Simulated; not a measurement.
# DyClBi2O4, r2SCAN: a self-consistent calculation at fixed positions

Program: an electronic-structure code (development build), plane waves with its own PAW datasets. The cell is a known structure type with other elements put in, at an estimated volume. It was generated, and needn't be a real material.

## Input

Lengths are in Å, energies in eV and positions fractional. Keys for the starting density, mixing and convergence are left out.

```yaml
crystal:
  lattice:
    - [3.827007, 0.0, 0.0]
    - [0.0, 3.827007, 0.0]
    - [0.0, 0.0, 9.036907]
  atoms:
    - { symbol: Dy, position: [0.0, 0.0, 0.0] }
    - { symbol: Cl, position: [0.0, 0.0, 0.5] }
    - { symbol: Bi, position: [0.5, 0.5, 0.7277] }
    - { symbol: Bi, position: [0.5, 0.5, 0.2723] }
    - { symbol: O, position: [0.5, 0.0, 0.85] }
    - { symbol: O, position: [0.0, 0.5, 0.85] }
    - { symbol: O, position: [0.5, 0.0, 0.15] }
    - { symbol: O, position: [0.0, 0.5, 0.15] }
kpoints:
  mp_grid: { grid: [5, 5, 2], shift: [0.5, 0.5, 0.0] }
magnetization:
  spin_polarized: false
scf:
  occupations: { method: fermi_dirac }
  lower_state_search: standard
hamiltonian:
  pseudopotentials: { kind: paw }
  xc: r2scan
basis:
  ecutwfc: 500
```

## Result

- Free energy: -38800.1833 eV per cell, -4850.0229 eV per atom (its zero depends on the PAW datasets)
- Energy extrapolated to zero smearing: -38800.0594 eV per cell
- Valence electrons: 81
- k-points at the start of the run: 26 (the crystal's symmetry wasn't imposed)
- Spin: not polarised

Electrons near each atom are the smooth valence density's integral over a sphere (radii in Å: Dy 1.40, Cl 1.28, Bi 1.40, O 0.95). The spheres may overlap, only waves up to 11 Å⁻¹ are summed, and the values aren't ionic charges.

| Atom | Electrons |
|---|---|
| Dy 1 | 17.91 |
| Cl 2 | 6.20 |
| Bi 3 | 12.75 |
| Bi 4 | 12.75 |
| O 5 | 5.76 |
| O 6 | 5.76 |
| O 7 | 5.76 |
| O 8 | 5.76 |

Long-wave Fourier components of the smooth valence density, as its integral over the cell times exp(-iG·r), in electrons:

| h k l | d, Å | Re | Im |
|---|---|---|---|
| 0 0 1 | 9.037 | 22.1 | 0.00 |
| 0 0 2 | 4.519 | -6.34 | 0.00 |
| 0 1 1 | 3.524 | 12.3 | 0.00 |
| 0 1 -1 | 3.524 | 12.3 | 0.00 |
| 1 0 1 | 3.524 | 12.3 | 0.00 |
| 1 0 -1 | 3.524 | 12.3 | 0.00 |
| 0 0 3 | 3.012 | -1.78 | 0.00 |
| 0 1 2 | 2.920 | 30.4 | 0.00 |
| 0 1 -2 | 2.920 | 30.4 | 0.00 |
| 1 0 2 | 2.920 | 30.4 | 0.00 |
| 1 0 -2 | 2.920 | 30.4 | 0.00 |
| 1 1 0 | 2.706 | 11.7 | 0.00 |
| 1 -1 0 | 2.706 | 11.7 | 0.00 |
| 1 1 1 | 2.592 | -3.13 | 0.00 |

This state isn't known to be the ground state.
